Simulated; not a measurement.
# IrO3Ba, PBE +U: a self-consistent calculation at fixed positions

Program: an electronic-structure code (development build), plane waves with its own PAW datasets. The cell is a known structure type with other elements put in, at an estimated volume. It was generated, and needn't be a real material.

## Input

Lengths are in Å, energies in eV and positions fractional. Keys for the starting density, mixing and convergence are left out.

```yaml
crystal:
  lattice:
    - [4.01663862, 0.0, 0.0]
    - [0.0, 4.01663862, 0.0]
    - [0.0, 0.0, 4.01663862]
  atoms:
    - { symbol: Ir, position: [0.0, 0.0, 0.0], spin: 5.0 }
    - { symbol: O, position: [0.5, 0.0, 0.0] }
    - { symbol: O, position: [0.0, 0.5, 0.0] }
    - { symbol: O, position: [0.0, 0.0, 0.5] }
    - { symbol: Ba, position: [0.5, 0.5, 0.5] }
kpoints:
  mp_grid: { grid: [5, 5, 5], shift: [0.5, 0.5, 0.5] }
magnetization:
  spin_polarized: true
scf:
  occupations: { method: fermi_dirac, width: 0.0787 }
hamiltonian:
  pseudopotentials: { kind: paw }
  xc: pbe
  hubbard:
    projectors: all-electron-ortho-atomic
    sites: [{ species: Ir, l: d, u_eff: 3.94 }]
basis:
  ecutwfc: 420
```

## Result

- Free energy: -19584.3288 eV per cell, -3916.8658 eV per atom (its zero depends on the PAW datasets)
- Energy extrapolated to zero smearing: -19584.2942 eV per cell
- Valence electrons: 45
- k-points at the start of the run: 10
- Spin: collinear
- Total spin moment of the cell: about 0.4 μB

Electrons near each atom are the smooth valence density's integral over a sphere (radii in Å: Ir 1.40, O 0.95, Ba 1.40). The spheres may overlap, only waves up to 11 Å⁻¹ are summed, and the values aren't ionic charges. The spin moments are the program's own, from other spheres that don't overlap.

| Atom | Electrons | Spin moment, μB |
|---|---|---|
| Ir 1 | 16.42 | 0.14 |
| O 2 | 5.72 | 0.06 |
| O 3 | 5.72 | 0.06 |
| O 4 | 5.72 | 0.06 |
| Ba 5 | 7.44 | 0.00 |

Eigenvalues of the Hubbard occupation matrices (spin up; spin down):

- Ir 1 5d: 0.39 0.39 0.95 0.95 0.95; 0.39 0.39 0.90 0.90 0.90

Long-wave Fourier components of the smooth valence density, as the integral over the cell of the density times exp(-iG·r), in electrons:

| h k l | d, Å | Re | Im |
|---|---|---|---|
| 0 0 1 | 4.017 | 12.0 | 0.00 |
| 0 1 0 | 4.017 | 12.0 | 0.00 |
| 1 0 0 | 4.017 | 12.0 | 0.00 |
| 0 1 1 | 2.840 | 8.00 | 0.00 |
| 0 1 -1 | 2.840 | 8.00 | 0.00 |
| 1 0 1 | 2.840 | 8.00 | 0.00 |
| 1 0 -1 | 2.840 | 8.00 | 0.00 |
| 1 1 0 | 2.840 | 8.00 | 0.00 |
| 1 -1 0 | 2.840 | 8.00 | 0.00 |
| 1 1 1 | 2.319 | -5.37 | 0.00 |
| 1 1 -1 | 2.319 | -5.37 | 0.00 |
| 1 -1 1 | 2.319 | -5.37 | 0.00 |
| 1 -1 -1 | 2.319 | -5.37 | 0.00 |
| 0 0 2 | 2.008 | 15.7 | 0.00 |

This state isn't known to be the ground state.
